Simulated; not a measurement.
# In2H4BrRh, a composed functional: a self-consistent calculation at fixed positions

Program: an electronic-structure code (development build), plane waves with its own PAW datasets. The cell is a stack of two films. It was generated, and needn't be a real material.

## Input

Lengths are in Å, energies in eV and positions fractional. Keys for the starting density, mixing and convergence are left out.

```yaml
crystal:
  lattice:
    - [3.610593, -0.013579, -0.005112]
    - [0.931278, -3.357561, 0.001916]
    - [-0.013765, -0.009297, 9.72723]
  atoms:
    - { symbol: In, position: [0.714636, 0.508428, 0.141838] }
    - { symbol: In, position: [0.005862, 0.843677, 0.455721] }
    - { symbol: H, position: [0.998322, 0.840656, 0.219746] }
    - { symbol: H, position: [0.341933, 0.151311, 0.512358] }
    - { symbol: H, position: [0.32478, 0.181883, 0.076108] }
    - { symbol: H, position: [0.752203, 0.444493, 0.355504] }
    - { symbol: Br, position: [0.94439, 0.612351, 0.734754] }
    - { symbol: Rh, position: [0.459378, 0.080895, 0.903355] }
kpoints:
  mp_grid: { grid: [5, 5, 2], shift: [0.5, 0.0, 0.5] }
magnetization:
  spin_polarized: true
scf:
  occupations: { method: fermi_dirac, width: 0.0656 }
hamiltonian:
  pseudopotentials: { kind: paw }
  xc: { exchange: { slater: 0.5, rpbe: 0.5 }, correlation: pbe }
basis:
  ecutwfc: 420
```

## Result

- Free energy: -20107.4556 eV per cell, -2513.4319 eV per atom (its zero depends on the PAW datasets)
- Energy extrapolated to zero smearing: -20107.4248 eV per cell
- Valence electrons: 54
- k-points at the start of the run: 25
- Spin: collinear
- Total spin moment of the cell: about 0.4 μB

Electrons near each atom are the smooth valence density's integral over a sphere (radii in Å: In 1.40, H 0.66, Br 1.40, Rh 1.40). The spheres may overlap, only waves up to 11 Å⁻¹ are summed, and the values aren't ionic charges. The spin moments are the program's own, from other spheres that don't overlap.

| Atom | Electrons | Spin moment, μB |
|---|---|---|
| In 1 | 11.39 | 0.00 |
| In 2 | 11.37 | 0.00 |
| H 3 | 0.61 | 0.00 |
| H 4 | 0.58 | 0.00 |
| H 5 | 0.62 | 0.00 |
| H 6 | 0.59 | 0.00 |
| Br 7 | 6.04 | 0.04 |
| Rh 8 | 15.91 | 0.24 |

Long-wave Fourier components of the smooth valence density, as its integral over the cell times exp(-iG·r), in electrons:

| h k l | d, Å | Re | Im |
|---|---|---|---|
| 0 0 1 | 9.727 | 8.14 | 0.79 |
| 0 0 2 | 4.864 | 6.93 | 7.33 |
| 1 0 0 | 3.476 | -1.54 | 5.65 |
| 0 1 0 | 3.354 | 4.35 | 2.97 |
| 1 0 -1 | 3.276 | -24.9 | 7.07 |
| 1 0 1 | 3.270 | -11.1 | -2.32 |
| 0 0 3 | 3.242 | -14.5 | -1.86 |
| 0 1 1 | 3.173 | 2.83 | -2.23 |
| 0 1 -1 | 3.169 | -3.95 | -18.5 |
| 1 0 -2 | 2.832 | -8.88 | -0.22 |
| 1 1 0 | 2.826 | -7.42 | 2.07 |
| 1 0 2 | 2.823 | 7.79 | -8.73 |
| 0 1 2 | 2.764 | 12.0 | 16.7 |
| 0 1 -2 | 2.759 | 7.89 | -15.9 |

This state isn't known to be the ground state.
